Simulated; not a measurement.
# Sc2Fe4, PBE +U: a self-consistent calculation at fixed positions

Program: an electronic-structure code (development build), plane waves with its own PAW datasets. The cell is a known structure type with other elements put in, at an estimated volume. It was generated, and needn't be a real material.

## Input

Lengths are in Å, energies in eV and positions fractional. Keys for the starting density, mixing and convergence are left out.

```yaml
crystal:
  lattice:
    - [0.0, 3.485848, 3.485848]
    - [3.485848, 0.0, 3.485848]
    - [3.485848, 3.485848, 0.0]
  atoms:
    - { symbol: Sc, position: [0.0, 0.0, 0.0] }
    - { symbol: Sc, position: [0.25, 0.25, 0.25] }
    - { symbol: Fe, position: [0.625, 0.625, 0.625] }
    - { symbol: Fe, position: [0.125, 0.625, 0.625] }
    - { symbol: Fe, position: [0.625, 0.625, 0.125] }
    - { symbol: Fe, position: [0.625, 0.125, 0.625] }
kpoints:
  mp_grid: { grid: [5, 5, 5], shift: [0.0, 0.0, 0.0] }
magnetization:
  spin_polarized: false
scf:
  occupations: { method: gaussian, width: 0.0961 }
  lower_state_search: "off"
hamiltonian:
  pseudopotentials: { kind: paw }
  xc: pbe
  hubbard:
    projectors: all-electron-ortho-atomic
    sites: [{ species: Fe, l: d, u: 2.38, j: 0.67 }]
basis:
  ecutwfc: 420
```

## Result

- Free energy: -22187.2380 eV per cell, -3697.8730 eV per atom (its zero depends on the PAW datasets)
- Energy extrapolated to zero smearing: -22187.2177 eV per cell
- Valence electrons: 86
- k-points at the start of the run: 10
- Spin: not polarised

Electrons near each atom are the smooth valence density's integral over a sphere (radii in Å: Sc 1.40, Fe 1.40). The spheres may overlap, only waves up to 11 Å⁻¹ are summed, and the values aren't ionic charges.

| Atom | Electrons |
|---|---|
| Sc 1 | 9.65 |
| Sc 2 | 9.65 |
| Fe 3 | 16.00 |
| Fe 4 | 16.00 |
| Fe 5 | 16.00 |
| Fe 6 | 16.00 |

Eigenvalues of the Hubbard occupation matrices (for one spin):

- Fe 3 3d: 0.60 0.60 0.76 0.76 0.79
- Fe 4 3d: 0.60 0.60 0.76 0.76 0.79
- Fe 5 3d: 0.60 0.60 0.76 0.76 0.79
- Fe 6 3d: 0.60 0.60 0.76 0.76 0.79

Long-wave Fourier components of the smooth valence density, as its integral over the cell times exp(-iG·r), in electrons:

| h k l | d, Å | Re | Im |
|---|---|---|---|
| 0 0 1 | 4.025 | -10.8 | 10.8 |
| 0 1 0 | 4.025 | -10.8 | 10.8 |
| 1 0 0 | 4.025 | -10.8 | 10.8 |
| 1 1 1 | 4.025 | -10.8 | -10.8 |
| 1 2 1 | 2.465 | 10.4 | 0.00 |
| 2 1 1 | 2.465 | 10.4 | 0.00 |
| 0 1 -1 | 2.465 | 10.4 | 0.00 |
| 1 0 -1 | 2.465 | 10.4 | 0.00 |
| 1 1 2 | 2.465 | 10.4 | 0.00 |
| 1 -1 0 | 2.465 | 10.4 | 0.00 |
| 0 1 2 | 2.102 | 16.8 | 16.8 |
| 0 2 1 | 2.102 | 16.8 | 16.8 |
| 1 0 2 | 2.102 | 16.8 | 16.8 |
| 1 1 -1 | 2.102 | 16.8 | -16.8 |

This state isn't known to be the ground state.
